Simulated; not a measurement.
# PdSe, PBEsol: a self-consistent calculation at fixed positions

Program: an electronic-structure code (development build), plane waves with its own PAW datasets. The cell is a known structure type with other elements put in, at an estimated volume. It was generated, and needn't be a real material.

## Input

Lengths are in Å, energies in eV and positions fractional. Keys for the starting density, mixing and convergence are left out.

```yaml
crystal:
  lattice:
    - [0.0, 2.61056314, 2.61056314]
    - [2.61056314, 0.0, 2.61056314]
    - [2.61056314, 2.61056314, 0.0]
  atoms:
    - { symbol: Pd, position: [0.5, 0.5, 0.5] }
    - { symbol: Se, position: [0.0, 0.0, 0.0] }
kpoints:
  mp_grid: { grid: [6, 6, 6], shift: [0.0, 0.0, 0.0] }
magnetization:
  spin_polarized: false
scf:
  occupations: { method: fermi_dirac }
  lower_state_search: "off"
hamiltonian:
  pseudopotentials: { kind: paw }
  xc: pbesol
basis:
  ecutwfc: 420
```

## Result

- Free energy: -12331.3382 eV per cell, -6165.6691 eV per atom (its zero depends on the PAW datasets)
- Energy extrapolated to zero smearing: -12331.3122 eV per cell
- Valence electrons: 34
- k-points at the start of the run: 16
- Spin: not polarised

Electrons near each atom are the smooth valence density's integral over a sphere (radii in Å: Pd 1.40, Se 1.40). The spheres may overlap, only waves up to 11 Å⁻¹ are summed, and the values aren't ionic charges.

| Atom | Electrons |
|---|---|
| Pd 1 | 17.26 |
| Se 2 | 15.11 |

Long-wave Fourier components of the smooth valence density, as the integral over the cell of the density times exp(-iG·r), in electrons:

| h k l | d, Å | Re | Im |
|---|---|---|---|
| 0 1 0 | 3.014 | -0.81 | 0.00 |
| 1 0 0 | 3.014 | -0.81 | 0.00 |
| 1 1 1 | 3.014 | -0.81 | 0.00 |
| 0 0 1 | 3.014 | -0.81 | 0.00 |
| 0 1 1 | 2.611 | 20.1 | 0.00 |
| 1 0 1 | 2.611 | 20.1 | 0.00 |
| 1 1 0 | 2.611 | 20.1 | 0.00 |
| 0 1 -1 | 1.846 | 13.7 | 0.00 |
| 1 0 -1 | 1.846 | 13.7 | 0.00 |
| 1 1 2 | 1.846 | 13.7 | 0.00 |
| 1 2 1 | 1.846 | 13.7 | 0.00 |
| 1 -1 0 | 1.846 | 13.7 | 0.00 |
| 2 1 1 | 1.846 | 13.7 | 0.00 |
| 0 2 1 | 1.574 | 1.24 | 0.00 |

This state isn't known to be the ground state.
